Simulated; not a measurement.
# Ag2O2Ni, r2SCAN: a self-consistent calculation at fixed positions

Program: an electronic-structure code (development build), plane waves with its own PAW datasets. The cell is strained, with displaced atoms. It was generated, and needn't be a real material.

## Input

Lengths are in Å, energies in eV and positions fractional. Keys for the starting density, mixing and convergence are left out.

```yaml
crystal:
  lattice:
    - [2.958831, -0.006253, -0.019978]
    - [-1.484831, 2.573827, -0.012674]
    - [-1.536261, 0.787929, 8.10524]
  atoms:
    - { symbol: Ag, position: [0.178199, 0.692463, 0.625899] }
    - { symbol: Ag, position: [0.742779, 0.162575, 0.34792] }
    - { symbol: O, position: [0.395204, 0.603657, 0.117002] }
    - { symbol: O, position: [0.565091, 0.418169, 0.90217] }
    - { symbol: Ni, position: [0.977131, 0.931334, 0.981325] }
kpoints:
  mp_grid: { grid: [7, 7, 3], shift: [0.0, 0.5, 0.0] }
magnetization:
  spin_polarized: true
scf:
  occupations: { method: fermi_dirac }
hamiltonian:
  pseudopotentials: { kind: paw }
  xc: r2scan
basis:
  ecutwfc: 500
```

## Result

- Free energy: -22185.8749 eV per cell, -4437.1750 eV per atom (its zero depends on the PAW datasets)
- Energy extrapolated to zero smearing: -22185.8412 eV per cell
- Valence electrons: 68
- k-points at the start of the run: 74
- Spin: collinear
- Total spin moment of the cell: about 1.0 μB

Electrons near each atom are the smooth valence density's integral over a sphere (radii in Å: Ag 1.40, O 0.95, Ni 1.38). The spheres may overlap, only waves up to 11 Å⁻¹ are summed, and the values aren't ionic charges. The spin moments are the program's own, from other spheres that don't overlap.

| Atom | Electrons | Spin moment, μB |
|---|---|---|
| Ag 1 | 18.02 | 0.00 |
| Ag 2 | 18.01 | 0.00 |
| O 3 | 5.61 | 0.12 |
| O 4 | 5.95 | 0.02 |
| Ni 5 | 19.41 | 0.70 |

Long-wave Fourier components of the smooth valence density, as the integral over the cell of the density times exp(-iG·r), in electrons:

| h k l | d, Å | Re | Im |
|---|---|---|---|
| 0 0 1 | 8.101 | 3.19 | -0.44 |
| 0 0 2 | 4.051 | 11.8 | 2.36 |
| 0 0 3 | 2.700 | 27.8 | 9.94 |
| 0 1 0 | 2.561 | 6.54 | 6.54 |
| 1 -1 -1 | 2.556 | 18.0 | -7.80 |
| 1 0 0 | 2.540 | 9.83 | 2.06 |
| 1 0 -1 | 2.515 | -9.37 | -3.32 |
| 1 -1 0 | 2.512 | -5.34 | 1.46 |
| 0 1 1 | 2.506 | -7.30 | -2.54 |
| 0 1 -1 | 2.382 | 17.4 | 9.07 |
| 1 -1 -2 | 2.369 | 13.4 | -11.1 |
| 1 0 1 | 2.341 | 16.1 | 6.64 |
| 1 0 -2 | 2.284 | 32.0 | 1.06 |
| 1 -1 1 | 2.269 | 33.9 | -3.17 |

This state isn't known to be the ground state.
